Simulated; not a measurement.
# K2Br4Au2Li4Sb2, r2SCAN: a self-consistent calculation at fixed positions

Program: an electronic-structure code (development build), plane waves with its own PAW datasets. The cell is a stack of two films. It was generated, and needn't be a real material.

## Input

Lengths are in Å, energies in eV and positions fractional. Keys for the starting density, mixing and convergence are left out.

```yaml
crystal:
  lattice:
    - [4.851374, 0.008397, -0.000582]
    - [2.418415, -4.205159, -0.002939]
    - [-0.001987, 0.010449, 16.608669]
  atoms:
    - { symbol: K, position: [0.458869, 0.198301, 0.150122] }
    - { symbol: K, position: [0.789559, 0.546944, 0.456081] }
    - { symbol: Br, position: [0.796679, 0.54588, 0.22679] }
    - { symbol: Br, position: [0.120801, 0.868517, 0.530533] }
    - { symbol: Br, position: [0.140627, 0.875222, 0.072067] }
    - { symbol: Br, position: [0.455839, 0.19634, 0.381039] }
    - { symbol: Au, position: [0.949782, 0.783519, 0.739213] }
    - { symbol: Au, position: [0.297207, 0.095156, 0.91435] }
    - { symbol: Li, position: [0.623065, 0.447613, 0.691653] }
    - { symbol: Li, position: [0.961487, 0.780488, 0.875693] }
    - { symbol: Sb, position: [0.308022, 0.102319, 0.779467] }
    - { symbol: Sb, position: [0.61195, 0.444446, 0.961494] }
    - { symbol: Li, position: [0.270611, 0.129095, 0.646484] }
    - { symbol: Li, position: [0.617238, 0.448031, 0.824946] }
kpoints:
  mp_grid: { grid: [4, 4, 1], shift: [0.0, 0.0, 0.5] }
magnetization:
  spin_polarized: false
scf:
  occupations: { method: fermi_dirac }
  lower_state_search: "off"
hamiltonian:
  pseudopotentials: { kind: paw }
  xc: r2scan
basis:
  ecutwfc: 500
```

## Result

- Free energy: -54409.5187 eV per cell, -3886.3942 eV per atom (its zero depends on the PAW datasets)
- Energy extrapolated to zero smearing: -54409.3949 eV per cell
- Valence electrons: 126
- k-points at the start of the run: 10
- Spin: not polarised

Electrons near each atom are the smooth valence density's integral over a sphere (radii in Å: K 1.40, Br 1.40, Au 1.40, Li 1.40, Sb 1.40). The spheres may overlap, only waves up to 11 Å⁻¹ are summed, and the values aren't ionic charges.

| Atom | Electrons |
|---|---|
| K 1 | 7.89 |
| K 2 | 7.89 |
| Br 3 | 6.04 |
| Br 4 | 6.07 |
| Br 5 | 6.06 |
| Br 6 | 6.06 |
| Au 7 | 17.91 |
| Au 8 | 18.13 |
| Li 9 | 2.55 |
| Li 10 | 2.97 |
| Sb 11 | 13.58 |
| Sb 12 | 13.12 |
| Li 13 | 2.90 |
| Li 14 | 3.06 |

Long-wave Fourier components of the smooth valence density, as its integral over the cell times exp(-iG·r), in electrons:

| h k l | d, Å | Re | Im |
|---|---|---|---|
| 0 0 1 | 16.609 | 24.4 | 33.1 |
| 0 0 2 | 8.304 | -5.69 | 19.0 |
| 0 0 3 | 5.536 | -8.68 | -10.2 |
| 1 0 0 | 4.210 | -5.57 | -10.3 |
| 0 1 0 | 4.209 | 10.8 | -5.83 |
| 1 1 0 | 4.197 | -12.9 | -5.55 |
| 0 0 4 | 4.152 | 15.3 | 24.2 |
| 0 1 -1 | 4.082 | 12.7 | -28.5 |
| 1 0 1 | 4.081 | -1.83 | -0.93 |
| 1 0 -1 | 4.080 | -26.8 | -20.4 |
| 0 1 1 | 4.079 | -0.99 | 2.70 |
| 1 1 -1 | 4.070 | 2.66 | -1.83 |
| 1 1 1 | 4.068 | 1.35 | -11.9 |
| 0 1 -2 | 3.756 | -19.7 | -8.02 |

This state isn't known to be the ground state.
